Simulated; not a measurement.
# In2CaAl2, r2SCAN with spin-orbit coupling: a self-consistent calculation at fixed positions

Program: an electronic-structure code (development build), plane waves with its own PAW datasets. The cell is a known structure type with other elements put in, then strained and with its atoms displaced. It was generated, and needn't be a real material.

## Input

Lengths are in Å, energies in eV and positions fractional. Keys for the starting density, mixing and convergence are left out.

```yaml
crystal:
  lattice:
    - [8.9e-05, 4.41961, 0.00487]
    - [4.417562, 8.9e-05, 0.015896]
    - [2.188362, 2.20358, -5.685855]
  atoms:
    - { symbol: In, position: [0.381415, 0.384431, 0.236594] }
    - { symbol: In, position: [0.592766, 0.611974, 0.781626] }
    - { symbol: Ca, position: [0.986274, 0.014585, 0.010431] }
    - { symbol: Al, position: [0.746568, 0.255853, 0.496207] }
    - { symbol: Al, position: [0.243645, 0.762854, 0.501078] }
kpoints:
  mp_grid: { grid: [5, 4, 3], shift: [0.0, 0.0, 0.0] }
magnetization:
  noncollinear: true
  spin_orbit: true
scf:
  occupations: { method: fermi_dirac }
hamiltonian:
  pseudopotentials: { kind: paw_fr }
  xc: r2scan
basis:
  ecutwfc: 500
```

## Result

- Free energy: -14106.9247 eV per cell, -2821.3849 eV per atom (its zero depends on the PAW datasets)
- Energy extrapolated to zero smearing: -14106.9021 eV per cell
- Valence electrons: 42
- k-points at the start of the run: 31
- Spin: spinor wavefunctions, with every site's spin moment under 0.01 μB

Electrons near each atom are the smooth valence density's integral over a sphere (radii in Å: In 1.40, Ca 1.40, Al 1.40). The spheres may overlap, only waves up to 11 Å⁻¹ are summed, and the values aren't ionic charges.

| Atom | Electrons |
|---|---|
| In 1 | 11.83 |
| In 2 | 11.77 |
| Ca 3 | 8.37 |
| Al 4 | 2.09 |
| Al 5 | 2.09 |

Long-wave Fourier components of the smooth valence density, as its integral over the cell times exp(-iG·r), in electrons:

| h k l | d, Å | Re | Im |
|---|---|---|---|
| 0 0 1 | 5.696 | 7.29 | -0.74 |
| 0 1 0 | 4.129 | -7.48 | -0.81 |
| 1 0 0 | 4.123 | -8.06 | -0.62 |
| 1 0 1 | 4.117 | -6.80 | -0.18 |
| 0 1 1 | 4.109 | -7.65 | -0.43 |
| 1 1 1 | 3.124 | 20.1 | 0.17 |
| 1 -1 0 | 3.124 | 20.1 | 2.00 |
| 0 1 -1 | 2.890 | 13.3 | 0.40 |
| 1 0 -1 | 2.883 | 12.5 | 1.82 |
| 1 0 2 | 2.877 | 13.9 | -0.52 |
| 0 1 2 | 2.869 | 13.1 | -2.00 |
| 0 0 2 | 2.848 | -7.85 | 0.91 |
| 1 1 0 | 2.747 | 8.38 | 0.20 |
| 1 -1 1 | 2.743 | 6.93 | 0.65 |

This state isn't known to be the ground state.
